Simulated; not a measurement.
# Pt2In4, a composed functional: a self-consistent calculation at fixed positions

Program: an electronic-structure code (development build), plane waves with its own PAW datasets. The cell is a slab in vacuum. It was generated, and needn't be a real material.

## Input

Lengths are in Å, energies in eV and positions fractional. Keys for the starting density, mixing and convergence are left out.

```yaml
crystal:
  lattice:
    - [3.157849, 0.0, 0.0]
    - [0.017342, 6.665034, 0.0]
    - [0.0, 0.0, 22.36395198]
  atoms:
    - { symbol: Pt, position: [0.051894, 0.989235, 0.61992406] }
    - { symbol: Pt, position: [0.562122, 0.506433, 0.48376187] }
    - { symbol: In, position: [0.086918, 0.624175, 0.38007594] }
    - { symbol: In, position: [0.993783, 0.403972, 0.57978374] }
    - { symbol: In, position: [0.465398, 0.089279, 0.42897869] }
    - { symbol: In, position: [0.459499, 0.862013, 0.50937763] }
kpoints:
  mp_grid: { grid: [6, 3, 1], shift: [0.0, 0.0, 0.0] }
magnetization:
  spin_polarized: false
scf:
  occupations: { method: fermi_dirac }
  lower_state_search: "off"
hamiltonian:
  pseudopotentials: { kind: paw }
  xc: { exchange: { rpbe: 0.15, rpw86: 0.85 }, correlation: pbe }
efield:
  axis: 3
  dipole_correction: true
basis:
  ecutwfc: 420
```

## Result

- Free energy: -47741.0458 eV per cell, -7956.8410 eV per atom (its zero depends on the PAW datasets)
- Energy extrapolated to zero smearing: -47740.9782 eV per cell
- Valence electrons: 88
- k-points at the start of the run: 10
- Spin: not polarised

Electrons near each atom are the smooth valence density's integral over a sphere (radii in Å: Pt 1.40, In 1.40). The spheres may overlap, only waves up to 11 Å⁻¹ are summed, and the values aren't ionic charges.

| Atom | Electrons |
|---|---|
| Pt 1 | 16.63 |
| Pt 2 | 17.01 |
| In 3 | 11.36 |
| In 4 | 11.40 |
| In 5 | 11.56 |
| In 6 | 11.75 |

Long-wave Fourier components of the smooth valence density, as its integral over the cell times exp(-iG·r), in electrons:

| h k l | d, Å | Re | Im |
|---|---|---|---|
| 0 0 1 | 22.364 | -75.8 | 3.00 |
| 0 0 2 | 11.182 | 45.5 | -3.68 |
| 0 0 3 | 7.455 | -12.8 | 1.10 |
| 0 1 0 | 6.665 | -0.41 | 5.92 |
| 0 1 1 | 6.387 | 7.03 | 5.16 |
| 0 1 -1 | 6.387 | -2.42 | -14.7 |
| 0 1 2 | 5.725 | -13.2 | -10.1 |
| 0 1 -2 | 5.725 | -0.32 | 15.0 |
| 0 0 4 | 5.591 | -8.15 | 3.74 |
| 0 1 3 | 4.969 | 15.0 | 4.42 |
| 0 1 -3 | 4.969 | 6.79 | -7.22 |
| 0 0 5 | 4.473 | 11.6 | -8.51 |
| 0 1 4 | 4.284 | -11.3 | 8.88 |
| 0 1 -4 | 4.284 | -13.0 | -2.06 |

This state isn't known to be the ground state.
